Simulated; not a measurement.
# NaBiCs2Br6, r2SCAN: a self-consistent calculation at fixed positions

Program: an electronic-structure code (development build), plane waves with its own PAW datasets. The cell is a known structure type with other elements put in, then strained and with its atoms displaced. It was generated, and needn't be a real material.

## Input

Lengths are in Å, energies in eV and positions fractional. Keys for the starting density, mixing and convergence are left out.

```yaml
crystal:
  lattice:
    - [0.15063, 5.84548, 5.686925]
    - [5.671054, 0.156937, 5.680619]
    - [5.613797, 5.781917, 0.214194]
  atoms:
    - { symbol: Na, position: [0.991089, 0.006486, 0.961486] }
    - { symbol: Bi, position: [0.46887, 0.508889, 0.551525] }
    - { symbol: Cs, position: [0.178726, 0.261777, 0.262764] }
    - { symbol: Cs, position: [0.773822, 0.715734, 0.749416] }
    - { symbol: Br, position: [0.733639, 0.267971, 0.274868] }
    - { symbol: Br, position: [0.234477, 0.760469, 0.233215] }
    - { symbol: Br, position: [0.256353, 0.788846, 0.725161] }
    - { symbol: Br, position: [0.726005, 0.274606, 0.787564] }
    - { symbol: Br, position: [0.255318, 0.221117, 0.76172] }
    - { symbol: Br, position: [0.707722, 0.750503, 0.250009] }
kpoints:
  mp_grid: { grid: [3, 3, 3], shift: [0.5, 0.5, 0.0] }
magnetization:
  spin_polarized: false
scf:
  occupations: { method: fermi_dirac }
  lower_state_search: "off"
hamiltonian:
  pseudopotentials: { kind: paw }
  xc: r2scan
basis:
  ecutwfc: 500
```

## Result

- Free energy: -42043.1747 eV per cell, -4204.3175 eV per atom (its zero depends on the PAW datasets)
- Energy extrapolated to zero smearing: -42043.1747 eV per cell
- Valence electrons: 84
- k-points at the start of the run: 14
- Spin: not polarised

Electrons near each atom are the smooth valence density's integral over a sphere (radii in Å: Na 1.40, Bi 1.40, Cs 1.40, Br 1.40). The spheres may overlap, only waves up to 11 Å⁻¹ are summed, and the values aren't ionic charges.

| Atom | Electrons |
|---|---|
| Na 1 | 8.40 |
| Bi 2 | 12.63 |
| Cs 3 | 6.67 |
| Cs 4 | 6.67 |
| Br 5 | 6.11 |
| Br 6 | 6.07 |
| Br 7 | 6.21 |
| Br 8 | 6.13 |
| Br 9 | 6.13 |
| Br 10 | 6.13 |

Long-wave Fourier components of the smooth valence density, as its integral over the cell times exp(-iG·r), in electrons:

| h k l | d, Å | Re | Im |
|---|---|---|---|
| 1 1 1 | 6.696 | -5.13 | 3.59 |
| 1 0 0 | 6.458 | -3.10 | -1.65 |
| 0 1 0 | 6.456 | -5.00 | 0.20 |
| 0 0 1 | 6.363 | -3.91 | 5.57 |
| 1 0 1 | 5.731 | 18.3 | 0.00 |
| 1 1 0 | 5.571 | 18.7 | -4.62 |
| 0 1 1 | 5.564 | 17.4 | -2.51 |
| 2 1 1 | 4.074 | 17.0 | 1.12 |
| 1 1 2 | 4.023 | 16.2 | 3.34 |
| 1 2 1 | 4.011 | 17.4 | 0.77 |
| 1 -1 0 | 3.962 | 16.6 | 0.23 |
| 0 1 -1 | 3.920 | 16.7 | -0.59 |
| 1 0 -1 | 3.866 | 15.5 | 5.02 |
| 2 1 2 | 3.503 | -5.13 | 6.86 |

This state isn't known to be the ground state.
